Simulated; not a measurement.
# Pt2Os3B5, r2SCAN: a self-consistent calculation at fixed positions

Program: an electronic-structure code (development build), plane waves with its own PAW datasets. The cell is a known structure type with other elements put in, then strained and with its atoms displaced. It was generated, and needn't be a real material.

## Input

Lengths are in Å, energies in eV and positions fractional. Keys for the starting density, mixing and convergence are left out.

```yaml
crystal:
  lattice:
    - [-0.004724, 3.79212, 0.004532]
    - [0.55, -1.890897, 4.895758]
    - [6.139221, -1.903754, -0.066066]
  atoms:
    - { symbol: Pt, position: [0.042464, 0.441182, 0.231836] }
    - { symbol: Pt, position: [0.398319, 0.529549, 0.780577] }
    - { symbol: Os, position: [0.874691, 0.851215, 0.42278] }
    - { symbol: Os, position: [0.595486, 0.120145, 0.585642] }
    - { symbol: B, position: [0.44831, 0.085188, 0.863198] }
    - { symbol: B, position: [0.533524, 0.963522, 0.106005] }
    - { symbol: Os, position: [0.0169, 0.030047, 0.013992] }
    - { symbol: B, position: [0.696613, 0.496876, 0.492723] }
    - { symbol: B, position: [0.362924, 0.994777, 0.283699] }
    - { symbol: B, position: [0.076014, 0.03888, 0.712567] }
kpoints:
  mp_grid: { grid: [5, 4, 3], shift: [0.5, 0.0, 0.5] }
magnetization:
  spin_polarized: false
scf:
  occupations: { method: fermi_dirac }
  lower_state_search: "off"
hamiltonian:
  pseudopotentials: { kind: paw }
  xc: r2scan
basis:
  ecutwfc: 500
```

## Result

- Free energy: -60042.1849 eV per cell, -6004.2185 eV per atom (its zero depends on the PAW datasets)
- Energy extrapolated to zero smearing: -60042.1242 eV per cell
- Valence electrons: 99
- k-points at the start of the run: 31
- Spin: not polarised

Electrons near each atom are the smooth valence density's integral over a sphere (radii in Å: Pt 1.40, Os 1.40, B 1.15). The spheres may overlap, only waves up to 11 Å⁻¹ are summed, and the values aren't ionic charges.

| Atom | Electrons |
|---|---|
| Pt 1 | 16.82 |
| Pt 2 | 16.82 |
| Os 3 | 15.82 |
| Os 4 | 16.00 |
| B 5 | 4.23 |
| B 6 | 4.07 |
| Os 7 | 15.97 |
| B 8 | 3.80 |
| B 9 | 4.09 |
| B 10 | 4.16 |

Long-wave Fourier components of the smooth valence density, as its integral over the cell times exp(-iG·r), in electrons:

| h k l | d, Å | Re | Im |
|---|---|---|---|
| 0 0 1 | 6.106 | -5.46 | -0.54 |
| 0 1 0 | 4.903 | 7.40 | -4.64 |
| 0 1 1 | 4.027 | 0.21 | -4.10 |
| 0 1 -1 | 3.648 | -4.46 | -3.35 |
| 1 0 0 | 3.431 | 7.57 | 0.91 |
| 1 -1 -1 | 3.431 | 8.72 | -1.98 |
| 1 0 -1 | 3.369 | 4.16 | 11.8 |
| 1 -1 0 | 3.360 | 7.07 | 9.87 |
| 0 0 2 | 3.053 | -3.27 | -0.40 |
| 1 -1 -2 | 2.721 | 9.80 | -28.9 |
| 0 1 2 | 2.717 | 16.7 | -2.74 |
| 1 0 1 | 2.717 | 10.5 | -34.6 |
| 1 0 -2 | 2.627 | 3.81 | 11.3 |
| 1 -1 1 | 2.619 | 5.45 | 13.1 |

This state isn't known to be the ground state.
